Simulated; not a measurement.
# CsHgBr3, r2SCAN0: a self-consistent calculation at fixed positions

Program: an electronic-structure code (development build), plane waves with its own PAW datasets. The cell is strained, with displaced atoms. It was generated, and needn't be a real material.

## Input

Lengths are in Å, energies in eV and positions fractional. Keys for the starting density, mixing and convergence are left out.

```yaml
crystal:
  lattice:
    - [5.891943, -0.000746, -0.022498]
    - [-0.000746, 5.898283, -0.005493]
    - [-0.022498, -0.005493, 5.900367]
  atoms:
    - { symbol: Cs, position: [0.972075, 0.001319, 0.004974] }
    - { symbol: Hg, position: [0.495548, 0.497373, 0.519768] }
    - { symbol: Br, position: [0.009114, 0.482081, 0.479277] }
    - { symbol: Br, position: [0.507578, 0.00845, 0.487489] }
    - { symbol: Br, position: [0.486387, 0.506096, 0.987138] }
kpoints:
  mp_grid: { grid: [2, 2, 2], shift: [0, 0, 0] }
magnetization:
  spin_polarized: false
scf:
  occupations: { method: gaussian, width: 0.02 }
hamiltonian:
  pseudopotentials: { kind: paw }
  xc: r2scan0
basis:
  ecutwfc: 500
```

## Result

The hybrid ran on the mesh above. Its free energy and density were then corrected to a 3×3×3 mesh, by adding the change that an r2SCAN run showed between the two meshes.

- Free energy: -27893.6692 eV per cell, -5578.7338 eV per atom (its zero depends on the PAW datasets)
- Valence electrons: 50
- k-points at the start of the run: 8
- Spin: not polarised

Electrons near each atom are the smooth valence density's integral over a sphere (radii in Å: Cs 1.40, Hg 1.40, Br 1.40). The spheres may overlap, only waves up to 11 Å⁻¹ are summed, and the values aren't ionic charges.

| Atom | Electrons |
|---|---|
| Cs 1 | 6.66 |
| Hg 2 | 18.22 |
| Br 3 | 6.06 |
| Br 4 | 6.06 |
| Br 5 | 6.06 |

Long-wave Fourier components of the smooth valence density, as its integral over the cell times exp(-iG·r), in electrons:

| h k l | d, Å | Re | Im |
|---|---|---|---|
| 0 0 1 | 5.900 | -16.3 | 1.24 |
| 0 1 0 | 5.898 | -16.4 | -1.08 |
| 1 0 0 | 5.892 | -16.5 | 0.09 |
| 1 0 -1 | 4.185 | 15.3 | 3.63 |
| 0 1 -1 | 4.175 | 15.5 | 3.36 |
| 1 -1 0 | 4.169 | 15.5 | 2.36 |
| 1 1 0 | 4.168 | 15.4 | 1.93 |
| 0 1 1 | 4.168 | 15.3 | -1.09 |
| 1 0 1 | 4.153 | 15.5 | -1.73 |
| 1 1 -1 | 3.415 | 0.83 | -2.64 |
| 1 -1 -1 | 3.411 | 0.64 | -2.25 |
| 1 -1 1 | 3.398 | 0.66 | 3.01 |
| 1 1 1 | 3.393 | 0.61 | 2.63 |
| 0 0 2 | 2.950 | 22.9 | -1.64 |

This state isn't known to be the ground state.
